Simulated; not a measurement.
# PdCs2Cl6, PBE +U: a self-consistent calculation at fixed positions

Program: an electronic-structure code (development build), plane waves with its own PAW datasets. The cell is a known structure type with other elements put in, at an estimated volume. It was generated, and needn't be a real material.

## Input

Lengths are in Å, energies in eV and positions fractional. Keys for the starting density, mixing and convergence are left out.

```yaml
crystal:
  lattice:
    - [0.0, 5.026237, 5.026237]
    - [5.026237, 0.0, 5.026237]
    - [5.026237, 5.026237, 0.0]
  atoms:
    - { symbol: Pd, position: [0.0, 0.0, 0.0], spin: 1.0 }
    - { symbol: Cs, position: [0.25, 0.25, 0.25] }
    - { symbol: Cs, position: [0.75, 0.75, 0.75] }
    - { symbol: Cl, position: [0.76, 0.24, 0.24] }
    - { symbol: Cl, position: [0.24, 0.76, 0.24] }
    - { symbol: Cl, position: [0.24, 0.76, 0.76] }
    - { symbol: Cl, position: [0.76, 0.24, 0.76] }
    - { symbol: Cl, position: [0.24, 0.24, 0.76] }
    - { symbol: Cl, position: [0.76, 0.76, 0.24] }
kpoints:
  mp_grid: { grid: [3, 3, 3], shift: [0.0, 0.0, 0.0] }
magnetization:
  spin_polarized: true
scf:
  occupations: { method: fermi_dirac }
hamiltonian:
  pseudopotentials: { kind: paw }
  xc: pbe
  hubbard:
    sites: [{ species: Pd, l: d, u_eff: 2.87 }]
    projectors: all-electron-ortho-atomic
basis:
  ecutwfc: 420
```

## Result

- Free energy: -24800.6468 eV per cell, -2755.6274 eV per atom (its zero depends on the PAW datasets)
- Energy extrapolated to zero smearing: -24800.6438 eV per cell
- Valence electrons: 78
- k-points at the start of the run: 4
- Spin: collinear, with every site's spin moment under 0.01 μB

Electrons near each atom are the smooth valence density's integral over a sphere (radii in Å: Pd 1.40, Cs 1.40, Cl 1.28). The spheres may overlap, only waves up to 11 Å⁻¹ are summed, and the values aren't ionic charges.

| Atom | Electrons |
|---|---|
| Pd 1 | 17.23 |
| Cs 2 | 6.70 |
| Cs 3 | 6.70 |
| Cl 4 | 6.15 |
| Cl 5 | 6.15 |
| Cl 6 | 6.15 |
| Cl 7 | 6.15 |
| Cl 8 | 6.15 |
| Cl 9 | 6.15 |

Eigenvalues of the Hubbard occupation matrices (spin up; spin down):

- Pd 1 4d: 0.67 0.67 0.99 0.99 0.99; 0.67 0.67 0.99 0.99 0.99

Long-wave Fourier components of the smooth valence density, as its integral over the cell times exp(-iG·r), in electrons:

| h k l | d, Å | Re | Im |
|---|---|---|---|
| 0 0 1 | 5.804 | 17.9 | 0.00 |
| 0 1 0 | 5.804 | 17.9 | 0.00 |
| 1 0 0 | 5.804 | 17.9 | 0.00 |
| 1 1 1 | 5.804 | 17.9 | 0.00 |
| 0 1 1 | 5.026 | 14.3 | 0.00 |
| 1 0 1 | 5.026 | 14.3 | 0.00 |
| 1 1 0 | 5.026 | 14.3 | 0.00 |
| 0 1 -1 | 3.554 | 12.3 | 0.00 |
| 1 0 -1 | 3.554 | 12.3 | 0.00 |
| 1 1 2 | 3.554 | 12.3 | 0.00 |
| 1 2 1 | 3.554 | 12.3 | 0.00 |
| 1 -1 0 | 3.554 | 12.3 | 0.00 |
| 2 1 1 | 3.554 | 12.3 | 0.00 |
| 0 1 2 | 3.031 | 11.1 | 0.00 |

This state isn't known to be the ground state.
